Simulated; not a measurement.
# In2Te4Li2, a composed functional: a self-consistent calculation at fixed positions

Program: an electronic-structure code (development build), plane waves with its own PAW datasets. The cell is a known structure type with other elements put in, at an estimated volume, with no exact symmetry. It was generated, and needn't be a real material.

## Input

Lengths are in Å, energies in eV and positions fractional. Keys for the starting density, mixing and convergence are left out.

```yaml
crystal:
  lattice:
    - [-4.01600356, 3.97927866, 3.46333528]
    - [4.00789647, -4.00532676, 3.48401997]
    - [4.03877902, 4.02810221, -3.49336692]
  atoms:
    - { symbol: In, position: [0.764142, 0.274511, 0.498426] }
    - { symbol: In, position: [0.237289, 0.750206, 0.508495] }
    - { symbol: Te, position: [0.673318, 0.175508, 0.826891] }
    - { symbol: Te, position: [0.166549, 0.317034, 0.496149] }
    - { symbol: Te, position: [0.325567, 0.82817, 0.155747] }
    - { symbol: Te, position: [0.83715, 0.686153, 0.526842] }
    - { symbol: Li, position: [0.256959, 0.253292, 0.002304] }
    - { symbol: Li, position: [0.727274, 0.734639, 0.997882] }
kpoints:
  mp_grid: { grid: [4, 4, 3], shift: [0.5, 0.0, 0.0] }
magnetization:
  spin_polarized: false
scf:
  occupations: { method: gaussian, width: 0.0351 }
  lower_state_search: "off"
hamiltonian:
  pseudopotentials: { kind: paw }
  xc: { exchange: { slater: 0.29, rpbe: 0.71 }, correlation: pbe }
basis:
  ecutwfc: 420
```

## Result

- Free energy: -39201.7703 eV per cell, -4900.2213 eV per atom (its zero depends on the PAW datasets)
- Energy extrapolated to zero smearing: -39201.7703 eV per cell
- Valence electrons: 96
- k-points at the start of the run: 24
- Spin: not polarised

Electrons near each atom are the smooth valence density's integral over a sphere (radii in Å: In 1.40, Te 1.40, Li 1.40). The spheres may overlap, only waves up to 11 Å⁻¹ are summed, and the values aren't ionic charges.

| Atom | Electrons |
|---|---|
| In 1 | 11.83 |
| In 2 | 11.74 |
| Te 3 | 14.26 |
| Te 4 | 14.26 |
| Te 5 | 14.20 |
| Te 6 | 14.34 |
| Li 7 | 2.24 |
| Li 8 | 2.24 |

Long-wave Fourier components of the smooth valence density, as the integral over the cell of the density times exp(-iG·r), in electrons:

| h k l | d, Å | Re | Im |
|---|---|---|---|
| 0 0 1 | 5.692 | -29.9 | 3.16 |
| 1 -1 0 | 5.660 | -28.1 | -1.94 |
| 0 1 -1 | 5.267 | 1.00 | 1.60 |
| 1 0 -1 | 5.264 | -0.12 | -1.45 |
| 0 1 0 | 5.253 | -0.24 | 0.07 |
| 1 0 0 | 5.228 | 2.66 | -0.23 |
| 1 -1 -1 | 4.023 | -4.67 | 1.18 |
| 1 -1 1 | 4.004 | -0.97 | 1.01 |
| 1 1 -1 | 3.474 | 22.2 | 0.40 |
| 1 0 -2 | 3.206 | 28.6 | -1.10 |
| 0 1 -2 | 3.201 | -33.2 | 0.96 |
| 0 1 1 | 3.192 | 26.4 | 0.25 |
| 1 -2 0 | 3.189 | -27.6 | -0.26 |
| 1 -2 1 | 3.187 | 28.4 | -0.63 |

This state isn't known to be the ground state.
